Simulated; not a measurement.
# Rb2Pr2Ag2Se6, PBE: a self-consistent calculation at fixed positions

Program: an electronic-structure code (development build), plane waves with its own PAW datasets. The cell is a known structure type with other elements put in, then strained and with its atoms displaced. It was generated, and needn't be a real material.

## Input

Lengths are in Å, energies in eV and positions fractional. Keys for the starting density, mixing and convergence are left out.

```yaml
crystal:
  lattice:
    - [4.322616, 0.023922, -0.146052]
    - [2.118882, -7.588511, -0.062443]
    - [0.375513, 0.015342, -10.952517]
  atoms:
    - { symbol: Rb, position: [0.754244, 0.508164, 0.766785] }
    - { symbol: Rb, position: [0.258277, 0.516749, 0.239219] }
    - { symbol: Pr, position: [0.013636, 0.990493, 0.002103] }
    - { symbol: Pr, position: [0.969895, 0.001307, 0.501613] }
    - { symbol: Ag, position: [0.421616, 0.110717, 0.746291] }
    - { symbol: Ag, position: [0.601247, 0.90883, 0.263291] }
    - { symbol: Se, position: [0.041306, 0.897098, 0.749447] }
    - { symbol: Se, position: [0.934965, 0.114498, 0.235338] }
    - { symbol: Se, position: [0.344222, 0.284993, 0.955245] }
    - { symbol: Se, position: [0.655261, 0.744805, 0.455668] }
    - { symbol: Se, position: [0.628856, 0.736736, 0.059712] }
    - { symbol: Se, position: [0.351995, 0.256872, 0.538206] }
kpoints:
  mp_grid: { grid: [4, 3, 2], shift: [0.0, 0.0, 0.0] }
magnetization:
  spin_polarized: false
scf:
  occupations: { method: fermi_dirac }
  lower_state_search: "off"
hamiltonian:
  pseudopotentials: { kind: paw }
  xc: pbe
basis:
  ecutwfc: 420
```

## Result

- Free energy: -68412.5097 eV per cell, -5701.0425 eV per atom (its zero depends on the PAW datasets)
- Energy extrapolated to zero smearing: -68412.1830 eV per cell
- Valence electrons: 178
- k-points at the start of the run: 14
- Spin: not polarised

Electrons near each atom are the smooth valence density's integral over a sphere (radii in Å: Rb 1.40, Pr 1.40, Ag 1.40, Se 1.40). The spheres may overlap, only waves up to 11 Å⁻¹ are summed, and the values aren't ionic charges.

| Atom | Electrons |
|---|---|
| Rb 1 | 7.46 |
| Rb 2 | 7.47 |
| Pr 3 | 10.37 |
| Pr 4 | 10.39 |
| Ag 5 | 18.12 |
| Ag 6 | 18.21 |
| Se 7 | 15.08 |
| Se 8 | 15.12 |
| Se 9 | 14.95 |
| Se 10 | 15.08 |
| Se 11 | 15.04 |
| Se 12 | 15.03 |

Long-wave Fourier components of the smooth valence density, as its integral over the cell times exp(-iG·r), in electrons:

| h k l | d, Å | Re | Im |
|---|---|---|---|
| 0 0 1 | 10.934 | 0.23 | -1.89 |
| 0 1 0 | 7.600 | 52.7 | -0.54 |
| 0 1 -1 | 6.247 | -24.0 | 0.29 |
| 0 1 1 | 6.234 | 14.1 | -1.65 |
| 0 0 2 | 5.467 | -8.08 | -1.82 |
| 0 1 -2 | 4.443 | -20.2 | 1.87 |
| 0 1 2 | 4.433 | -21.3 | -1.97 |
| 1 0 0 | 4.163 | -16.7 | 3.49 |
| 1 1 0 | 4.139 | -27.5 | 6.43 |
| 1 0 1 | 3.979 | 26.4 | -2.50 |
| 1 1 1 | 3.956 | -3.77 | -3.20 |
| 1 0 -1 | 3.808 | -22.6 | -4.95 |
| 0 2 0 | 3.800 | -9.61 | 1.17 |
| 1 1 -1 | 3.791 | 15.6 | -2.66 |

This state isn't known to be the ground state.
